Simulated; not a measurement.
# IrLiGe2, HSE06: a self-consistent calculation at fixed positions

Program: an electronic-structure code (development build), plane waves with its own PAW datasets. The cell is a known structure type with other elements put in, then strained and with its atoms displaced. It was generated, and needn't be a real material.

## Input

Lengths are in Å, energies in eV and positions fractional. Keys for the starting density, mixing and convergence are left out.

```yaml
crystal:
  lattice:
    - [0.059634, 3.145122, 2.912504]
    - [2.982349, 0.136477, 2.835661]
    - [3.041688, 3.127619, 0.077138]
  atoms:
    - { symbol: Ir, position: [0.937306, 0.07074, 0.946711] }
    - { symbol: Li, position: [0.481251, 0.512327, 0.538776] }
    - { symbol: Ge, position: [0.136376, 0.307887, 0.335924] }
    - { symbol: Ge, position: [0.728478, 0.705977, 0.793808] }
kpoints:
  mp_grid: { grid: [3, 3, 3], shift: [0, 0, 0] }
magnetization:
  spin_polarized: false
scf:
  occupations: { method: fermi_dirac }
hamiltonian:
  pseudopotentials: { kind: paw }
  xc: hse06
basis:
  ecutwfc: 420
```

## Result

The hybrid ran on the mesh above. Its free energy and density were then corrected to a 5×5×5 mesh, by adding the change that a PBE run showed between the two meshes.

- Free energy: -20731.8339 eV per cell, -5182.9585 eV per atom (its zero depends on the PAW datasets)
- Valence electrons: 48
- k-points at the start of the run: 14
- Spin: not polarised

Electrons near each atom are the smooth valence density's integral over a sphere (radii in Å: Ir 1.40, Li 1.40, Ge 1.40). The spheres may overlap, only waves up to 11 Å⁻¹ are summed, and the values aren't ionic charges.

| Atom | Electrons |
|---|---|
| Ir 1 | 16.82 |
| Li 2 | 3.45 |
| Ge 3 | 13.79 |
| Ge 4 | 13.66 |

Long-wave Fourier components of the smooth valence density, as its integral over the cell times exp(-iG·r), in electrons:

| h k l | d, Å | Re | Im |
|---|---|---|---|
| 1 1 1 | 3.517 | 12.4 | 3.59 |
| 1 0 0 | 3.430 | 13.8 | 6.54 |
| 0 0 1 | 3.396 | 6.13 | 5.33 |
| 0 1 0 | 3.312 | 1.51 | -4.37 |
| 1 0 1 | 3.063 | -9.81 | 6.25 |
| 0 1 1 | 2.981 | -3.89 | 5.88 |
| 1 1 0 | 2.833 | -6.11 | -7.43 |
| 1 1 2 | 2.179 | 20.2 | -3.08 |
| 2 1 1 | 2.136 | 20.5 | 9.77 |
| 1 -1 0 | 2.095 | 16.5 | 10.4 |
| 1 0 -1 | 2.055 | 16.4 | 10.9 |
| 1 2 1 | 2.052 | 20.3 | -2.33 |
| 0 1 -1 | 2.028 | 18.9 | 1.32 |
| 2 1 2 | 1.877 | 1.13 | 4.74 |

This state isn't known to be the ground state.
